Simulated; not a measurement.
# H4PtNa2, PBE: a self-consistent calculation at fixed positions

Program: an electronic-structure code (development build), plane waves with its own PAW datasets. The cell is strained, with displaced atoms. It was generated, and needn't be a real material.

## Input

Lengths are in Å, energies in eV and positions fractional. Keys for the starting density, mixing and convergence are left out.

```yaml
crystal:
  lattice:
    - [-2.632136, 2.502361, 3.473689]
    - [2.541099, -2.61953, 3.493941]
    - [2.753292, 2.740686, -3.564495]
  atoms:
    - { symbol: H, position: [0.216498, 0.212193, 0.431489] }
    - { symbol: H, position: [0.211339, 0.779333, 0.987262] }
    - { symbol: H, position: [0.782712, 0.773356, 0.570455] }
    - { symbol: H, position: [0.785403, 0.219176, 0.002053] }
    - { symbol: Pt, position: [0.002431, 0.002575, 0.011836] }
    - { symbol: Na, position: [0.74821, 0.257382, 0.509734] }
    - { symbol: Na, position: [0.245855, 0.752253, 0.495032] }
kpoints:
  mp_grid: { grid: [5, 4, 5], shift: [0.0, 0.0, 0.5] }
magnetization:
  spin_polarized: false
scf:
  occupations: { method: fermi_dirac }
  lower_state_search: "off"
hamiltonian:
  pseudopotentials: { kind: paw }
  xc: pbe
basis:
  ecutwfc: 420
```

## Result

- Free energy: -15561.7584 eV per cell, -2223.1083 eV per atom (its zero depends on the PAW datasets)
- Energy extrapolated to zero smearing: -15561.7584 eV per cell
- Valence electrons: 40
- k-points at the start of the run: 51
- Spin: not polarised

Electrons near each atom are the smooth valence density's integral over a sphere (radii in Å: H 0.66, Pt 1.40, Na 1.40). The spheres may overlap, only waves up to 11 Å⁻¹ are summed, and the values aren't ionic charges.

| Atom | Electrons |
|---|---|
| H 1 | 0.74 |
| H 2 | 0.75 |
| H 3 | 0.69 |
| H 4 | 0.75 |
| Pt 5 | 17.50 |
| Na 6 | 8.24 |
| Na 7 | 8.24 |

Long-wave Fourier components of the smooth valence density, as its integral over the cell times exp(-iG·r), in electrons:

| h k l | d, Å | Re | Im |
|---|---|---|---|
| 1 0 -1 | 4.264 | 15.2 | 0.84 |
| 0 1 -1 | 4.254 | 14.3 | 0.83 |
| 0 1 0 | 4.161 | 14.2 | -0.20 |
| 1 0 0 | 4.120 | 14.5 | -0.20 |
| 0 0 1 | 3.808 | -1.30 | -0.72 |
| 1 -1 0 | 3.640 | -1.51 | -0.76 |
| 1 1 -1 | 3.481 | 1.37 | 0.54 |
| 1 -1 -1 | 2.644 | 19.7 | 1.59 |
| 1 1 -2 | 2.626 | 22.0 | 1.21 |
| 1 -1 1 | 2.618 | 19.6 | -0.25 |
| 0 2 -1 | 2.523 | 21.3 | -0.05 |
| 1 1 0 | 2.517 | 21.3 | -0.47 |
| 2 0 -1 | 2.509 | 21.2 | 1.05 |
| 1 0 -2 | 2.300 | 6.27 | 0.99 |

This state isn't known to be the ground state.
